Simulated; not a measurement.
# LuTi2O4, r2SCAN: a self-consistent calculation at fixed positions

Program: an electronic-structure code (development build), plane waves with its own PAW datasets. The cell is a known structure type with other elements put in, at an estimated volume. It was generated, and needn't be a real material.

## Input

Lengths are in Å, energies in eV and positions fractional. Keys for the starting density, mixing and convergence are left out.

```yaml
crystal:
  lattice:
    - [3.48637062, 0.0, 0.0]
    - [-1.7431858, 3.01928874, 0.0]
    - [0.0, -2.01285619, 8.53877145]
  atoms:
    - { symbol: Lu, position: [0.0, 0.0, 0.0] }
    - { symbol: Ti, position: [0.21518, 0.43036, 0.64554], spin: 1.0 }
    - { symbol: Ti, position: [0.78482, 0.56964, 0.35446], spin: -1.0 }
    - { symbol: O, position: [0.1281, 0.2562, 0.3843] }
    - { symbol: O, position: [0.8719, 0.7438, 0.6157] }
    - { symbol: O, position: [0.2926, 0.5852, 0.8778] }
    - { symbol: O, position: [0.7074, 0.4148, 0.1222] }
kpoints:
  mp_grid: { grid: [6, 6, 2], shift: [0.0, 0.0, 0.0] }
magnetization:
  spin_polarized: true
scf:
  occupations: { method: fermi_dirac }
hamiltonian:
  pseudopotentials: { kind: paw }
  xc: r2scan
basis:
  ecutwfc: 500
```

## Result

- Free energy: -22038.2958 eV per cell, -3148.3280 eV per atom (its zero depends on the PAW datasets)
- Energy extrapolated to zero smearing: -22038.2546 eV per cell
- Valence electrons: 73
- k-points at the start of the run: 26
- Spin: collinear
- Total spin moment of the cell: about 0.0 μB

Electrons near each atom are the smooth valence density's integral over a sphere (radii in Å: Lu 1.40, Ti 1.40, O 0.95). The spheres may overlap, only waves up to 11 Å⁻¹ are summed, and the values aren't ionic charges. The spin moments are the program's own, from other spheres that don't overlap.

| Atom | Electrons | Spin moment, μB |
|---|---|---|
| Lu 1 | 22.99 | 0.00 |
| Ti 2 | 11.36 | 0.80 |
| Ti 3 | 11.36 | -0.80 |
| O 4 | 5.78 | 0.02 |
| O 5 | 5.78 | -0.02 |
| O 6 | 5.80 | 0.02 |
| O 7 | 5.80 | -0.02 |

Long-wave Fourier components of the smooth valence density, as its integral over the cell times exp(-iG·r), in electrons:

| h k l | d, Å | Re | Im |
|---|---|---|---|
| 0 0 1 | 8.539 | 9.67 | 0.00 |
| 0 0 2 | 4.269 | 17.2 | 0.00 |
| 0 1 -1 | 2.998 | 24.2 | 0.11 |
| 1 -1 0 | 2.998 | 24.3 | -0.05 |
| 1 0 0 | 2.998 | 24.3 | 0.05 |
| 0 1 0 | 2.939 | -4.17 | -0.05 |
| 1 0 -1 | 2.939 | -4.17 | -0.03 |
| 1 -1 1 | 2.939 | -4.17 | 0.03 |
| 0 0 3 | 2.846 | 28.7 | 0.00 |
| 0 1 -2 | 2.731 | 20.6 | -0.07 |
| 1 -1 -1 | 2.731 | 20.6 | 0.04 |
| 1 0 1 | 2.731 | 20.6 | -0.04 |
| 0 1 1 | 2.601 | 14.0 | 0.00 |
| 1 0 -2 | 2.601 | 14.0 | 0.00 |

This state isn't known to be the ground state.
